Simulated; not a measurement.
# SnCa3O, a composed functional: a self-consistent calculation at fixed positions

Program: an electronic-structure code (development build), plane waves with its own PAW datasets. The cell is disordered. It was generated, and needn't be a real material.

## Input

Lengths are in Å, energies in eV and positions fractional. Keys for the starting density, mixing and convergence are left out.

```yaml
crystal:
  lattice:
    - [5.013749, -0.524079, 0.172237]
    - [-0.112026, 4.04019, -0.677233]
    - [0.29394, -0.214552, 6.061867]
  atoms:
    - { symbol: Sn, position: [0.052366, 0.705559, 0.825385] }
    - { symbol: Ca, position: [0.519745, 0.316057, 0.722522] }
    - { symbol: Ca, position: [0.783585, 0.211458, 0.160537] }
    - { symbol: Ca, position: [0.228557, 0.824473, 0.312789] }
    - { symbol: O, position: [0.791459, 0.825586, 0.56396] }
kpoints:
  mp_grid: { grid: [4, 5, 3], shift: [0.0, 0.5, 0.0] }
magnetization:
  spin_polarized: false
scf:
  occupations: { method: fermi_dirac, width: 0.0765 }
  lower_state_search: "off"
hamiltonian:
  pseudopotentials: { kind: paw }
  xc: { exchange: pbe, correlation: pbe }
basis:
  ecutwfc: 420
```

## Result

- Free energy: -12042.7229 eV per cell, -2408.5446 eV per atom (its zero depends on the PAW datasets)
- Energy extrapolated to zero smearing: -12042.6961 eV per cell
- Valence electrons: 50
- k-points at the start of the run: 31
- Spin: not polarised

Electrons near each atom are the smooth valence density's integral over a sphere (radii in Å: Sn 1.40, Ca 1.40, O 0.95). The spheres may overlap, only waves up to 11 Å⁻¹ are summed, and the values aren't ionic charges.

| Atom | Electrons |
|---|---|
| Sn 1 | 12.37 |
| Ca 2 | 8.52 |
| Ca 3 | 8.51 |
| Ca 4 | 8.50 |
| O 5 | 5.50 |

Long-wave Fourier components of the smooth valence density, as its integral over the cell times exp(-iG·r), in electrons:

| h k l | d, Å | Re | Im |
|---|---|---|---|
| 0 0 1 | 5.938 | 0.12 | 6.44 |
| 1 0 0 | 4.989 | 7.06 | 2.41 |
| 0 1 0 | 3.985 | 1.45 | 7.45 |
| 1 0 1 | 3.939 | 4.21 | 0.14 |
| 1 0 -1 | 3.711 | 5.04 | -0.37 |
| 0 1 -1 | 3.649 | 0.88 | 3.57 |
| 1 -1 0 | 3.315 | -8.92 | -12.8 |
| 1 -1 1 | 3.177 | 2.73 | 7.20 |
| 0 1 1 | 3.049 | -6.29 | -11.0 |
| 0 0 2 | 2.969 | -13.0 | 0.27 |
| 1 1 0 | 2.945 | 10.6 | 14.0 |
| 1 1 -1 | 2.757 | 16.9 | 7.83 |
| 1 -1 -1 | 2.676 | -15.5 | -7.42 |
| 0 1 -2 | 2.635 | 14.4 | 3.67 |

This state isn't known to be the ground state.
